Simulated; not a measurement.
# Si2SH2, PBE: a self-consistent calculation at fixed positions

Program: an electronic-structure code (development build), plane waves with its own PAW datasets. The cell is a known structure type with other elements put in, then strained and with its atoms displaced. It was generated, and needn't be a real material.

## Input

Lengths are in Å, energies in eV and positions fractional. Keys for the starting density, mixing and convergence are left out.

```yaml
crystal:
  lattice:
    - [1.665226, 3.048947, -0.006576]
    - [-1.749493, 3.097599, -0.027067]
    - [0.035425, -0.033579, 6.097058]
  atoms:
    - { symbol: Si, position: [0.245621, 0.389796, 0.287718] }
    - { symbol: Si, position: [0.677581, 0.640118, 0.70177] }
    - { symbol: S, position: [0.017906, 0.978343, 0.01216] }
    - { symbol: H, position: [0.382296, 0.265887, 0.635821] }
    - { symbol: H, position: [0.663855, 0.723235, 0.351374] }
kpoints:
  mp_grid: { grid: [6, 6, 3], shift: [0.0, 0.5, 0.0] }
magnetization:
  spin_polarized: false
scf:
  occupations: { method: fermi_dirac }
  lower_state_search: "off"
hamiltonian:
  pseudopotentials: { kind: paw }
  xc: pbe
basis:
  ecutwfc: 420
```

## Result

- Free energy: -2202.8001 eV per cell, -440.5600 eV per atom (its zero depends on the PAW datasets)
- Energy extrapolated to zero smearing: -2202.7679 eV per cell
- Valence electrons: 16
- k-points at the start of the run: 54
- Spin: not polarised

Electrons near each atom are the smooth valence density's integral over a sphere (radii in Å: Si 1.40, S 1.32, H 0.66). The spheres may overlap, only waves up to 11 Å⁻¹ are summed, and the values aren't ionic charges.

| Atom | Electrons |
|---|---|
| Si 1 | 3.05 |
| Si 2 | 2.88 |
| S 3 | 5.26 |
| H 4 | 0.60 |
| H 5 | 0.64 |

Long-wave Fourier components of the smooth valence density, as its integral over the cell times exp(-iG·r), in electrons:

| h k l | d, Å | Re | Im |
|---|---|---|---|
| 0 0 1 | 6.096 | 2.25 | -0.48 |
| 1 1 0 | 3.072 | 0.67 | 0.03 |
| 0 0 2 | 3.048 | 0.62 | -0.54 |
| 0 1 0 | 3.020 | 1.02 | 0.46 |
| 1 0 0 | 2.949 | 1.25 | -0.24 |
| 1 1 -1 | 2.756 | 2.47 | -0.10 |
| 1 1 1 | 2.732 | 3.36 | 0.14 |
| 0 1 -1 | 2.723 | 2.48 | 0.30 |
| 0 1 1 | 2.690 | 2.54 | 0.28 |
| 1 0 1 | 2.660 | 2.13 | -0.83 |
| 1 0 -1 | 2.650 | 2.97 | 0.20 |
| 1 1 -2 | 2.176 | 0.96 | 0.36 |
| 0 1 -2 | 2.162 | 2.03 | 0.30 |
| 1 1 2 | 2.152 | 1.85 | -0.20 |

This state isn't known to be the ground state.
